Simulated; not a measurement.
# As6Mg6Na6, LDA: a self-consistent calculation at fixed positions

Program: an electronic-structure code (development build), plane waves with its own PAW datasets. The cell is a slab in vacuum. It was generated, and needn't be a real material.

## Input

Lengths are in Å, energies in eV and positions fractional. Keys for the starting density, mixing and convergence are left out.

```yaml
crystal:
  lattice:
    - [4.490924, 0.0, 0.0]
    - [-0.000433, -4.380191, 0.0]
    - [0.0, 0.0, 37.87680329]
  atoms:
    - { symbol: As, position: [0.251574, 0.17982, 0.35162801] }
    - { symbol: As, position: [0.280058, 0.077105, 0.53936387] }
    - { symbol: As, position: [0.32073, 0.977122, 0.72930749] }
    - { symbol: As, position: [0.746583, 0.727212, 0.27213345] }
    - { symbol: As, position: [0.799376, 0.606102, 0.46147045] }
    - { symbol: As, position: [0.778957, 0.555671, 0.64739457] }
    - { symbol: Mg, position: [0.246263, 0.686218, 0.30847639] }
    - { symbol: Mg, position: [0.270837, 0.619019, 0.50345114] }
    - { symbol: Mg, position: [0.285113, 0.526969, 0.68565276] }
    - { symbol: Mg, position: [0.742929, 0.230525, 0.31130426] }
    - { symbol: Mg, position: [0.776784, 0.084263, 0.49987895] }
    - { symbol: Mg, position: [0.808383, 0.011207, 0.69171622] }
    - { symbol: Na, position: [0.245675, 0.232726, 0.24210417] }
    - { symbol: Na, position: [0.285343, 0.116118, 0.43318632] }
    - { symbol: Na, position: [0.294114, 0.050755, 0.61747329] }
    - { symbol: Na, position: [0.788042, 0.65925, 0.37802389] }
    - { symbol: Na, position: [0.79955, 0.589504, 0.57073868] }
    - { symbol: Na, position: [0.767263, 0.469557, 0.75789583] }
kpoints:
  mp_grid: { grid: [4, 4, 1], shift: [0.5, 0.0, 0.0] }
magnetization:
  spin_polarized: false
scf:
  occupations: { method: fermi_dirac }
hamiltonian:
  pseudopotentials: { kind: paw }
  xc: lda
basis:
  ecutwfc: 420
efield:
  axis: 3
  dipole_correction: true
```

## Result

- Free energy: -48861.2770 eV per cell, -2714.5154 eV per atom (its zero depends on the PAW datasets)
- Energy extrapolated to zero smearing: -48861.2761 eV per cell
- Valence electrons: 204
- k-points at the start of the run: 8
- Spin: not polarised

Electrons near each atom are the smooth valence density's integral over a sphere (radii in Å: As 1.40, Mg 1.40, Na 1.40). The spheres may overlap, only waves up to 11 Å⁻¹ are summed, and the values aren't ionic charges.

| Atom | Electrons |
|---|---|
| As 1 | 14.09 |
| As 2 | 14.18 |
| As 3 | 14.10 |
| As 4 | 14.14 |
| As 5 | 14.13 |
| As 6 | 14.11 |
| Mg 7 | 9.06 |
| Mg 8 | 9.11 |
| Mg 9 | 9.04 |
| Mg 10 | 9.06 |
| Mg 11 | 9.08 |
| Mg 12 | 9.04 |
| Na 13 | 8.17 |
| Na 14 | 8.21 |
| Na 15 | 8.23 |
| Na 16 | 8.23 |
| Na 17 | 8.23 |
| Na 18 | 8.18 |

Long-wave Fourier components of the smooth valence density, as its integral over the cell times exp(-iG·r), in electrons:

| h k l | d, Å | Re | Im |
|---|---|---|---|
| 0 0 1 | 37.877 | -114 | 0.19 |
| 0 0 2 | 18.938 | -24.7 | -0.83 |
| 0 0 3 | 12.626 | 37.0 | 2.00 |
| 0 0 4 | 9.469 | 34.6 | -2.55 |
| 0 0 5 | 7.575 | -51.7 | 1.15 |
| 0 0 6 | 6.313 | 13.1 | 1.20 |
| 0 0 7 | 5.411 | -0.06 | -1.86 |
| 0 0 8 | 4.735 | 10.9 | 0.58 |
| 1 0 0 | 4.491 | 0.64 | 0.09 |
| 1 0 1 | 4.460 | -3.93 | -3.01 |
| 1 0 -1 | 4.460 | -1.82 | 4.58 |
| 0 1 0 | 4.380 | 0.15 | 4.81 |
| 1 0 2 | 4.370 | 4.77 | 0.08 |
| 1 0 -2 | 4.370 | 4.93 | -3.95 |

This state isn't known to be the ground state.
